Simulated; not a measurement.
# S8Pd2P2Na2, a composed functional: a self-consistent calculation at fixed positions

Program: an electronic-structure code (development build), plane waves with its own PAW datasets. The cell is a slab in vacuum. It was generated, and needn't be a real material.

## Input

Lengths are in Å, energies in eV and positions fractional. Keys for the starting density, mixing and convergence are left out.

```yaml
crystal:
  lattice:
    - [7.290724, 0.0, 0.0]
    - [3.718762, -7.165863, 0.0]
    - [0.0, 0.0, 21.92304495]
  atoms:
    - { symbol: S, position: [0.288291, 0.147044, 0.39062596] }
    - { symbol: S, position: [0.382541, 0.408911, 0.53287357] }
    - { symbol: S, position: [0.918592, 0.308473, 0.4718213] }
    - { symbol: S, position: [0.591875, 0.591721, 0.61228014] }
    - { symbol: S, position: [0.147009, 0.849722, 0.44263588] }
    - { symbol: S, position: [0.840054, 0.108706, 0.5970592] }
    - { symbol: S, position: [0.401575, 0.990064, 0.53124034] }
    - { symbol: S, position: [0.650182, 0.763008, 0.38782529] }
    - { symbol: Pd, position: [0.962848, 0.457864, 0.38771986] }
    - { symbol: Pd, position: [0.371134, 0.73222, 0.5364174] }
    - { symbol: P, position: [0.176837, 0.075831, 0.45441409] }
    - { symbol: P, position: [0.576056, 0.342267, 0.60958143] }
    - { symbol: Na, position: [0.092599, 0.339637, 0.59642838] }
    - { symbol: Na, position: [0.685118, 0.070912, 0.46326028] }
kpoints:
  mp_grid: { grid: [3, 3, 1], shift: [0.5, 0.5, 0.0] }
magnetization:
  spin_polarized: false
scf:
  occupations: { method: fermi_dirac }
  lower_state_search: "off"
hamiltonian:
  pseudopotentials: { kind: paw }
  xc:
    exchange: { pbe: { weight: 1.0, kappa: 1.052, mu: 0.1874 } }
    correlation: pbesol
efield:
  axis: 3
  dipole_correction: true
basis:
  ecutwfc: 420
```

## Result

- Free energy: -25596.5952 eV per cell, -1828.3282 eV per atom (its zero depends on the PAW datasets)
- Energy extrapolated to zero smearing: -25596.4266 eV per cell
- Valence electrons: 112
- k-points at the start of the run: 5
- Spin: not polarised

Electrons near each atom are the smooth valence density's integral over a sphere (radii in Å: S 1.32, Pd 1.40, P 1.39, Na 1.40). The spheres may overlap, only waves up to 11 Å⁻¹ are summed, and the values aren't ionic charges.

| Atom | Electrons |
|---|---|
| S 1 | 5.66 |
| S 2 | 5.37 |
| S 3 | 5.54 |
| S 4 | 5.50 |
| S 5 | 5.50 |
| S 6 | 5.38 |
| S 7 | 5.46 |
| S 8 | 5.01 |
| Pd 9 | 17.13 |
| Pd 10 | 17.47 |
| P 11 | 6.07 |
| P 12 | 5.16 |
| Na 13 | 8.15 |
| Na 14 | 8.18 |

Long-wave Fourier components of the smooth valence density, as the integral over the cell of the density times exp(-iG·r), in electrons:

| h k l | d, Å | Re | Im |
|---|---|---|---|
| 0 0 1 | 21.923 | -96.7 | -3.93 |
| 0 0 2 | 10.961 | 58.6 | 4.70 |
| 0 0 3 | 7.308 | -15.7 | -1.25 |
| 0 1 0 | 7.166 | -7.96 | -6.06 |
| 0 1 1 | 6.811 | 4.16 | 3.76 |
| 0 1 -1 | 6.811 | 3.68 | 3.86 |
| 1 1 0 | 6.525 | -3.89 | -25.7 |
| 1 0 0 | 6.471 | 0.12 | -8.15 |
| 1 1 1 | 6.254 | -3.48 | 38.6 |
| 1 1 -1 | 6.254 | 3.51 | 3.84 |
| 1 0 1 | 6.207 | 5.03 | -3.30 |
| 1 0 -1 | 6.207 | -0.65 | 21.9 |
| 0 1 2 | 5.998 | 6.59 | 3.23 |
| 0 1 -2 | 5.998 | 5.02 | 0.42 |

This state isn't known to be the ground state.
